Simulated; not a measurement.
# CdN2Br2, a composed functional: a self-consistent calculation at fixed positions

Program: an electronic-structure code (development build), plane waves with its own PAW datasets. The cell is strained, with displaced atoms. It was generated, and needn't be a real material.

## Input

Lengths are in Å, energies in eV and positions fractional. Keys for the starting density, mixing and convergence are left out.

```yaml
crystal:
  lattice:
    - [-4.119022, -0.071489, 0.022291]
    - [-0.097072, -4.250024, 4.223778]
    - [0.050925, 4.365511, 4.339265]
  atoms:
    - { symbol: Cd, position: [0.983152, 0.985382, 0.97708] }
    - { symbol: "N", position: [0.990766, 0.751632, 0.253893] }
    - { symbol: "N", position: [0.961697, 0.241895, 0.750296] }
    - { symbol: Br, position: [0.470898, 0.273163, 0.235343] }
    - { symbol: Br, position: [0.433975, 0.759549, 0.766531] }
kpoints:
  mp_grid: { grid: [3, 2, 2], shift: [0, 0, 0] }
magnetization:
  spin_polarized: false
scf:
  occupations: { method: fermi_dirac }
hamiltonian:
  pseudopotentials: { kind: paw }
  xc:
    exchange: hjs_pbesol
    correlation: pbesol
    exx: { coeff: 0.162, omega: 0.215 }
basis:
  ecutwfc: 420
```

## Result

The hybrid ran on the mesh above. Its free energy and density were then corrected to a 5×3×3 mesh, by adding the change that a PBEsol run showed between the two meshes.

- Free energy: -14436.3927 eV per cell, -2887.2785 eV per atom (its zero depends on the PAW datasets)
- Valence electrons: 44
- k-points at the start of the run: 8
- Spin: not polarised

Electrons near each atom are the smooth valence density's integral over a sphere (radii in Å: Cd 1.40, N 1.02, Br 1.40). The spheres may overlap, only waves up to 11 Å⁻¹ are summed, and the values aren't ionic charges.

| Atom | Electrons |
|---|---|
| Cd 1 | 18.80 |
| N 2 | 4.10 |
| N 3 | 4.15 |
| Br 4 | 5.80 |
| Br 5 | 5.91 |

Long-wave Fourier components of the smooth valence density, as its integral over the cell times exp(-iG·r), in electrons:

| h k l | d, Å | Re | Im |
|---|---|---|---|
| 0 0 1 | 6.154 | 18.5 | 2.54 |
| 0 1 0 | 5.989 | 17.3 | 1.64 |
| 0 1 -1 | 4.305 | 17.0 | -1.97 |
| 0 1 1 | 4.280 | 14.7 | 4.81 |
| 1 0 0 | 4.117 | 15.2 | 0.25 |
| 1 0 -1 | 3.449 | 13.6 | -0.89 |
| 1 1 0 | 3.445 | 16.1 | 3.18 |
| 1 0 1 | 3.396 | 13.3 | 3.52 |
| 1 -1 0 | 3.343 | 13.3 | 0.01 |
| 0 0 2 | 3.077 | 1.03 | 4.14 |
| 1 1 -1 | 3.028 | 2.03 | -1.52 |
| 0 2 0 | 2.995 | 1.48 | 3.35 |
| 1 1 1 | 2.984 | 24.2 | 6.49 |
| 1 -1 -1 | 2.950 | 24.4 | 1.33 |

This state isn't known to be the ground state.
